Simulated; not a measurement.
# Ca2Sb2Cu2, PBE: a self-consistent calculation at fixed positions

Program: an electronic-structure code (development build), plane waves with its own PAW datasets. The cell is strained, with displaced atoms. It was generated, and needn't be a real material.

## Input

Lengths are in Å, energies in eV and positions fractional. Keys for the starting density, mixing and convergence are left out.

```yaml
crystal:
  lattice:
    - [4.304142, -0.007038, 0.01994]
    - [-2.158166, 3.783873, -0.059735]
    - [0.036494, -0.105166, 7.96548]
  atoms:
    - { symbol: Ca, position: [0.982179, 0.99077, 0.976778] }
    - { symbol: Ca, position: [0.008558, 0.994334, 0.495249] }
    - { symbol: Sb, position: [0.341119, 0.689832, 0.745755] }
    - { symbol: Sb, position: [0.669339, 0.334891, 0.249519] }
    - { symbol: Cu, position: [0.251466, 0.60324, 0.239931] }
    - { symbol: Cu, position: [0.656344, 0.327881, 0.741476] }
kpoints:
  mp_grid: { grid: [5, 5, 3], shift: [0.5, 0.0, 0.5] }
magnetization:
  spin_polarized: false
scf:
  occupations: { method: fermi_dirac }
  lower_state_search: "off"
hamiltonian:
  pseudopotentials: { kind: paw }
  xc: pbe
basis:
  ecutwfc: 420
```

## Result

- Free energy: -29856.1147 eV per cell, -4976.0191 eV per atom (its zero depends on the PAW datasets)
- Energy extrapolated to zero smearing: -29856.1007 eV per cell
- Valence electrons: 88
- k-points at the start of the run: 38
- Spin: not polarised

Electrons near each atom are the smooth valence density's integral over a sphere (radii in Å: Ca 1.40, Sb 1.40, Cu 1.40). The spheres may overlap, only waves up to 11 Å⁻¹ are summed, and the values aren't ionic charges.

| Atom | Electrons |
|---|---|
| Ca 1 | 8.52 |
| Ca 2 | 8.52 |
| Sb 3 | 13.45 |
| Sb 4 | 13.49 |
| Cu 5 | 18.85 |
| Cu 6 | 18.74 |

Long-wave Fourier components of the smooth valence density, as the integral over the cell of the density times exp(-iG·r), in electrons:

| h k l | d, Å | Re | Im |
|---|---|---|---|
| 0 0 1 | 7.963 | -0.24 | 1.02 |
| 0 0 2 | 3.982 | -40.5 | -2.01 |
| 0 1 0 | 3.779 | -16.2 | -3.10 |
| 1 -1 0 | 3.745 | -15.3 | -2.00 |
| 1 0 0 | 3.735 | -6.59 | -1.94 |
| 0 1 -1 | 3.450 | -5.40 | -5.97 |
| 1 -1 1 | 3.417 | 9.11 | 4.03 |
| 1 0 -1 | 3.388 | 11.8 | 7.86 |
| 0 1 1 | 3.380 | 4.75 | 8.26 |
| 1 0 1 | 3.375 | -10.9 | -8.63 |
| 1 -1 -1 | 3.362 | -9.36 | 0.28 |
| 0 1 -2 | 2.778 | 35.2 | -0.28 |
| 1 -1 2 | 2.757 | 34.3 | 5.19 |
| 1 0 -2 | 2.731 | 27.2 | -0.58 |

This state isn't known to be the ground state.
